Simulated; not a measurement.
# PtF6Co, r2SCAN: a self-consistent calculation at fixed positions

Program: an electronic-structure code (development build), plane waves with its own PAW datasets. The cell is a known structure type with other elements put in, then strained and with its atoms displaced. It was generated, and needn't be a real material. It carries a charge of -1 e.

## Input

Lengths are in Å, energies in eV and positions fractional. Keys for the starting density, mixing and convergence are left out.

```yaml
crystal:
  lattice:
    - [2.540725, 4.362183, 0.023124]
    - [-2.485188, 4.330119, -0.024849]
    - [0.025864, -2.898355, 4.700252]
  atoms:
    - { symbol: Pt, position: [0.003758, 0.001044, 0.990779] }
    - { symbol: F, position: [0.226163, 0.627878, 0.715977] }
    - { symbol: F, position: [0.887908, 0.209264, 0.73612] }
    - { symbol: F, position: [0.650829, 0.874515, 0.748679] }
    - { symbol: F, position: [0.778784, 0.348069, 0.258903] }
    - { symbol: F, position: [0.149051, 0.757745, 0.263529] }
    - { symbol: F, position: [0.376758, 0.151405, 0.285799] }
    - { symbol: Co, position: [0.470816, 0.486305, 0.476989] }
kpoints:
  mp_grid: { grid: [4, 5, 4], shift: [0.5, 0.5, 0.0] }
magnetization:
  spin_polarized: true
scf:
  occupations: { method: cold, width: 0.2795 }
hamiltonian:
  pseudopotentials: { kind: paw }
  xc: r2scan
total_charge: -1
basis:
  ecutwfc: 500
```

## Result

- Free energy: -22515.8306 eV per cell, -2814.4788 eV per atom (its zero depends on the PAW datasets)
- Energy extrapolated to zero smearing: -22515.8338 eV per cell
- Valence electrons: 78
- k-points at the start of the run: 40
- Spin: collinear
- Total spin moment of the cell: about 2.0 μB

Electrons near each atom are the smooth valence density's integral over a sphere (radii in Å: Pt 1.40, F 0.96, Co 1.39). The spheres may overlap, only waves up to 11 Å⁻¹ are summed, and the values aren't ionic charges. The spin moments are the program's own, from other spheres that don't overlap.

| Atom | Electrons | Spin moment, μB |
|---|---|---|
| Pt 1 | 17.82 | -0.39 |
| F 2 | 6.83 | 0.02 |
| F 3 | 6.84 | 0.01 |
| F 4 | 6.83 | -0.07 |
| F 5 | 6.82 | 0.01 |
| F 6 | 6.81 | 0.03 |
| F 7 | 6.89 | 0.04 |
| Co 8 | 17.63 | 2.19 |

Long-wave Fourier components of the smooth valence density, as the integral over the cell of the density times exp(-iG·r), in electrons:

| h k l | d, Å | Re | Im |
|---|---|---|---|
| 0 0 1 | 4.699 | -4.61 | -1.26 |
| 1 0 0 | 4.197 | 1.87 | -3.22 |
| 1 1 -1 | 4.154 | 1.01 | -3.03 |
| 0 1 0 | 4.117 | 1.25 | -2.33 |
| 0 1 -1 | 3.715 | 32.5 | -2.65 |
| 1 1 0 | 3.698 | 31.4 | 5.58 |
| 1 0 -1 | 3.690 | 31.9 | -0.08 |
| 1 0 1 | 2.767 | 16.1 | 7.15 |
| 1 1 -2 | 2.738 | 15.7 | -0.23 |
| 0 1 1 | 2.710 | 15.8 | 4.81 |
| 2 1 -1 | 2.524 | 6.81 | 3.69 |
| 1 -1 0 | 2.513 | 7.45 | 3.04 |
| 1 2 -1 | 2.496 | 6.34 | 1.81 |
| 0 1 -2 | 2.380 | -5.77 | -0.13 |

This state isn't known to be the ground state.
